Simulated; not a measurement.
# B2Ni2Ga, PBE: a self-consistent calculation at fixed positions

Program: an electronic-structure code (development build), plane waves with its own PAW datasets. The cell is a known structure type with other elements put in, then strained and with its atoms displaced. It was generated, and needn't be a real material.

## Input

Lengths are in Å, energies in eV and positions fractional. Keys for the starting density, mixing and convergence are left out.

```yaml
crystal:
  lattice:
    - [-0.014951, 3.389505, -0.088585]
    - [3.544017, -0.014951, 0.070424]
    - [1.678915, 1.794974, -4.155172]
  atoms:
    - { symbol: B, position: [0.377928, 0.357504, 0.253038] }
    - { symbol: B, position: [0.625235, 0.618887, 0.743093] }
    - { symbol: Ni, position: [0.766889, 0.251947, 0.496919] }
    - { symbol: Ni, position: [0.261877, 0.755981, 0.488637] }
    - { symbol: Ga, position: [0.996421, 0.997852, 2.3e-05] }
kpoints:
  mp_grid: { grid: [6, 5, 4], shift: [0.5, 0.0, 0.5] }
magnetization:
  spin_polarized: false
scf:
  occupations: { method: fermi_dirac }
  lower_state_search: "off"
hamiltonian:
  pseudopotentials: { kind: paw }
  xc: pbe
basis:
  ecutwfc: 420
```

## Result

- Free energy: -15773.4997 eV per cell, -3154.6999 eV per atom (its zero depends on the PAW datasets)
- Energy extrapolated to zero smearing: -15773.4677 eV per cell
- Valence electrons: 55
- k-points at the start of the run: 60
- Spin: not polarised

Electrons near each atom are the smooth valence density's integral over a sphere (radii in Å: B 1.15, Ni 1.38, Ga 1.40). The spheres may overlap, only waves up to 11 Å⁻¹ are summed, and the values aren't ionic charges.

| Atom | Electrons |
|---|---|
| B 1 | 3.05 |
| B 2 | 2.98 |
| Ni 3 | 18.61 |
| Ni 4 | 18.59 |
| Ga 5 | 12.05 |

Long-wave Fourier components of the smooth valence density, as its integral over the cell times exp(-iG·r), in electrons:

| h k l | d, Å | Re | Im |
|---|---|---|---|
| 0 0 1 | 4.139 | -20.4 | -1.40 |
| 0 1 0 | 3.305 | 7.70 | -0.04 |
| 0 1 1 | 3.210 | 7.58 | -0.05 |
| 1 0 1 | 3.192 | 6.10 | 0.26 |
| 1 0 0 | 3.079 | 7.57 | 0.18 |
| 1 -1 0 | 2.456 | -14.4 | 1.51 |
| 1 1 1 | 2.439 | -14.4 | 2.15 |
| 0 1 -1 | 2.220 | 7.69 | 0.24 |
| 1 0 2 | 2.196 | 9.98 | 0.19 |
| 1 -1 1 | 2.176 | 29.6 | -0.38 |
| 0 1 2 | 2.136 | 7.31 | 0.14 |
| 1 1 2 | 2.110 | 28.9 | -0.31 |
| 1 1 0 | 2.092 | 28.6 | -2.25 |
| 1 0 -1 | 2.087 | 8.17 | 0.12 |

This state isn't known to be the ground state.
